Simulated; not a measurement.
# B2N4Li6, PBE: a self-consistent calculation at fixed positions

Program: an electronic-structure code (development build), plane waves with its own PAW datasets. The cell is a known structure type with other elements put in, at an estimated volume, with no exact symmetry. It was generated, and needn't be a real material.

## Input

Lengths are in Å, energies in eV and positions fractional. Keys for the starting density, mixing and convergence are left out.

```yaml
crystal:
  lattice:
    - [4.73077644, 0.0088985, 0.01209238]
    - [0.0088985, 4.79174028, 0.01211317]
    - [0.01369526, 0.01371902, 5.31189177]
  atoms:
    - { symbol: B, position: [0.017595, 0.993659, 0.005065] }
    - { symbol: B, position: [0.499458, 0.472058, 0.489156] }
    - { symbol: "N", position: [0.310758, 0.288193, 0.520631] }
    - { symbol: "N", position: [0.194228, 0.794825, 0.0] }
    - { symbol: "N", position: [0.71201, 0.703956, 0.513843] }
    - { symbol: "N", position: [0.796314, 0.208321, 0.006988] }
    - { symbol: Li, position: [0.982967, 0.493708, 0.228086] }
    - { symbol: Li, position: [0.993451, 0.508275, 0.752843] }
    - { symbol: Li, position: [0.500892, 0.021334, 0.25444] }
    - { symbol: Li, position: [0.499427, 0.987418, 0.767054] }
    - { symbol: Li, position: [0.005151, 0.018061, 0.497971] }
    - { symbol: Li, position: [0.512167, 0.490114, 0.989405] }
kpoints:
  mp_grid: { grid: [4, 4, 4], shift: [0.0, 0.5, 0.5] }
magnetization:
  spin_polarized: false
scf:
  occupations: { method: fermi_dirac }
hamiltonian:
  pseudopotentials: { kind: paw }
  xc: pbe
basis:
  ecutwfc: 420
```

## Result

- Free energy: -3084.7997 eV per cell, -257.0666 eV per atom (its zero depends on the PAW datasets)
- Energy extrapolated to zero smearing: -3084.7997 eV per cell
- Valence electrons: 44
- k-points at the start of the run: 32
- Spin: not polarised

Electrons near each atom are the smooth valence density's integral over a sphere (radii in Å: B 1.15, N 1.02, Li 1.40). The spheres may overlap, only waves up to 11 Å⁻¹ are summed, and the values aren't ionic charges.

| Atom | Electrons |
|---|---|
| B 1 | 4.32 |
| B 2 | 4.20 |
| N 3 | 5.20 |
| N 4 | 5.19 |
| N 5 | 4.90 |
| N 6 | 4.99 |
| Li 7 | 3.18 |
| Li 8 | 3.21 |
| Li 9 | 3.12 |
| Li 10 | 3.19 |
| Li 11 | 3.07 |
| Li 12 | 3.13 |

Long-wave Fourier components of the smooth valence density, as its integral over the cell times exp(-iG·r), in electrons:

| h k l | d, Å | Re | Im |
|---|---|---|---|
| 0 0 1 | 5.312 | 0.58 | 0.72 |
| 0 1 0 | 4.792 | 0.05 | -0.84 |
| 1 0 0 | 4.731 | 0.07 | 0.57 |
| 0 1 1 | 3.567 | 2.56 | 0.08 |
| 0 1 -1 | 3.549 | 3.80 | 0.89 |
| 1 0 1 | 3.542 | 4.66 | -0.42 |
| 1 0 -1 | 3.524 | 3.73 | 0.39 |
| 1 1 0 | 3.373 | 0.07 | 0.15 |
| 1 -1 0 | 3.360 | 0.02 | -2.05 |
| 1 1 1 | 2.857 | 12.2 | -1.10 |
| 1 -1 1 | 2.840 | -13.0 | 0.84 |
| 1 -1 -1 | 2.840 | -12.7 | -0.81 |
| 1 1 -1 | 2.838 | 12.1 | 0.52 |
| 0 0 2 | 2.656 | 10.9 | -1.21 |

This state isn't known to be the ground state.
